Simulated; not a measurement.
# B2Na2P4K4, a composed functional: a self-consistent calculation at fixed positions

Program: an electronic-structure code (development build), plane waves with its own PAW datasets. The cell is strained, with displaced atoms. It was generated, and needn't be a real material.

## Input

Lengths are in Å, energies in eV and positions fractional. Keys for the starting density, mixing and convergence are left out.

```yaml
crystal:
  lattice:
    - [0.016044, 4.965733, 0.033955]
    - [6.262908, -2.462726, -0.006584]
    - [-0.072812, 2.412274, -10.333742]
  atoms:
    - { symbol: B, position: [0.509853, 0.989722, 0.995858] }
    - { symbol: Na, position: [0.315146, 0.456229, 0.854606] }
    - { symbol: Na, position: [0.71401, 0.542641, 0.125266] }
    - { symbol: P, position: [0.438678, 0.306997, 0.374386] }
    - { symbol: P, position: [0.546375, 0.701124, 0.628377] }
    - { symbol: K, position: [0.020606, 0.849572, 0.820764] }
    - { symbol: K, position: [0.956458, 0.134377, 0.18605] }
    - { symbol: B, position: [0.512379, 0.488721, 0.487002] }
    - { symbol: P, position: [0.330794, 0.767962, 0.079828] }
    - { symbol: P, position: [0.662554, 0.22618, 0.919584] }
    - { symbol: K, position: [0.145882, 0.762638, 0.409967] }
    - { symbol: K, position: [0.853357, 0.249586, 0.581644] }
kpoints:
  mp_grid: { grid: [4, 3, 2], shift: [0.5, 0.0, 0.0] }
magnetization:
  spin_polarized: false
scf:
  occupations: { method: gaussian, width: 0.0299 }
  lower_state_search: "off"
hamiltonian:
  pseudopotentials: { kind: paw }
  xc: { exchange: r2scan, correlation: pbesol }
basis:
  ecutwfc: 500
```

## Result

- Free energy: -12531.4320 eV per cell, -1044.2860 eV per atom (its zero depends on the PAW datasets)
- Energy extrapolated to zero smearing: -12531.4320 eV per cell
- Valence electrons: 80
- k-points at the start of the run: 12
- Spin: not polarised

Electrons near each atom are the smooth valence density's integral over a sphere (radii in Å: B 1.15, Na 1.40, P 1.39, K 1.40). The spheres may overlap, only waves up to 11 Å⁻¹ are summed, and the values aren't ionic charges.

| Atom | Electrons |
|---|---|
| B 1 | 3.38 |
| Na 2 | 8.27 |
| Na 3 | 8.27 |
| P 4 | 4.94 |
| P 5 | 4.52 |
| K 6 | 7.84 |
| K 7 | 7.83 |
| B 8 | 3.07 |
| P 9 | 4.93 |
| P 10 | 4.87 |
| K 11 | 7.84 |
| K 12 | 7.85 |

Long-wave Fourier components of the smooth valence density, as its integral over the cell times exp(-iG·r), in electrons:

| h k l | d, Å | Re | Im |
|---|---|---|---|
| 0 0 1 | 10.350 | 5.55 | 0.18 |
| 0 1 0 | 6.271 | -7.31 | 0.54 |
| 0 1 -1 | 5.386 | 1.75 | 2.14 |
| 0 1 1 | 5.341 | -0.76 | -0.04 |
| 0 0 2 | 5.175 | 3.83 | 0.91 |
| 1 0 0 | 4.531 | 2.16 | 1.29 |
| 1 -1 0 | 4.505 | 2.07 | -0.83 |
| 1 0 1 | 4.500 | 0.05 | -0.10 |
| 1 -1 1 | 4.488 | -1.48 | 0.34 |
| 0 1 -2 | 4.010 | 0.87 | -0.40 |
| 0 1 2 | 3.973 | -6.07 | 0.10 |
| 1 0 -1 | 3.872 | -6.92 | 2.40 |
| 1 -1 -1 | 3.848 | 10.2 | -1.69 |
| 1 -1 2 | 3.815 | -2.80 | 0.16 |

This state isn't known to be the ground state.
